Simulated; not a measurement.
# ZnWPd6Sr2, r2SCAN: a self-consistent calculation at fixed positions

Program: an electronic-structure code (development build), plane waves with its own PAW datasets. The cell is a known structure type with other elements put in, at an estimated volume. It was generated, and needn't be a real material.

## Input

Lengths are in Å, energies in eV and positions fractional. Keys for the starting density, mixing and convergence are left out.

```yaml
crystal:
  lattice:
    - [0.0, 4.435691, 4.435691]
    - [4.435691, 0.0, 4.435691]
    - [4.435691, 4.435691, 0.0]
  atoms:
    - { symbol: Zn, position: [0.5, 0.5, 0.5] }
    - { symbol: W, position: [0.0, 0.0, 0.0] }
    - { symbol: Pd, position: [0.725, 0.275, 0.275] }
    - { symbol: Pd, position: [0.275, 0.725, 0.275] }
    - { symbol: Pd, position: [0.275, 0.725, 0.725] }
    - { symbol: Pd, position: [0.725, 0.275, 0.725] }
    - { symbol: Pd, position: [0.275, 0.275, 0.725] }
    - { symbol: Pd, position: [0.725, 0.725, 0.275] }
    - { symbol: Sr, position: [0.25, 0.25, 0.25] }
    - { symbol: Sr, position: [0.75, 0.75, 0.75] }
kpoints:
  mp_grid: { grid: [4, 4, 4], shift: [0.0, 0.0, 0.0] }
magnetization:
  spin_polarized: false
scf:
  occupations: { method: fermi_dirac, width: 0.0392 }
  lower_state_search: "off"
hamiltonian:
  pseudopotentials: { kind: paw }
  xc: r2scan
basis:
  ecutwfc: 500
```

## Result

- Free energy: -62739.2679 eV per cell, -6273.9268 eV per atom (its zero depends on the PAW datasets)
- Energy extrapolated to zero smearing: -62739.2538 eV per cell
- Valence electrons: 154
- k-points at the start of the run: 8
- Spin: not polarised

Electrons near each atom are the smooth valence density's integral over a sphere (radii in Å: Zn 1.40, W 1.40, Pd 1.40, Sr 1.40). The spheres may overlap, only waves up to 11 Å⁻¹ are summed, and the values aren't ionic charges.

| Atom | Electrons |
|---|---|
| Zn 1 | 15.92 |
| W 2 | 12.84 |
| Pd 3 | 17.88 |
| Pd 4 | 17.88 |
| Pd 5 | 17.88 |
| Pd 6 | 17.88 |
| Pd 7 | 17.88 |
| Pd 8 | 17.88 |
| Sr 9 | 8.11 |
| Sr 10 | 8.11 |

Long-wave Fourier components of the smooth valence density, as its integral over the cell times exp(-iG·r), in electrons:

| h k l | d, Å | Re | Im |
|---|---|---|---|
| 0 0 1 | 5.122 | -13.9 | 0.00 |
| 0 1 0 | 5.122 | -13.9 | 0.00 |
| 1 0 0 | 5.122 | -13.9 | 0.00 |
| 1 1 1 | 5.122 | -13.9 | 0.00 |
| 0 1 1 | 4.436 | 37.5 | 0.00 |
| 1 0 1 | 4.436 | 37.5 | 0.00 |
| 1 1 0 | 4.436 | 37.5 | 0.00 |
| 0 1 -1 | 3.136 | 4.19 | 0.00 |
| 1 0 -1 | 3.136 | 4.19 | 0.00 |
| 1 1 2 | 3.136 | 4.19 | 0.00 |
| 1 -1 0 | 3.136 | 4.19 | 0.00 |
| 1 2 1 | 3.136 | 4.19 | 0.00 |
| 2 1 1 | 3.136 | 4.19 | 0.00 |
| 0 1 2 | 2.675 | 1.47 | 0.00 |

This state isn't known to be the ground state.
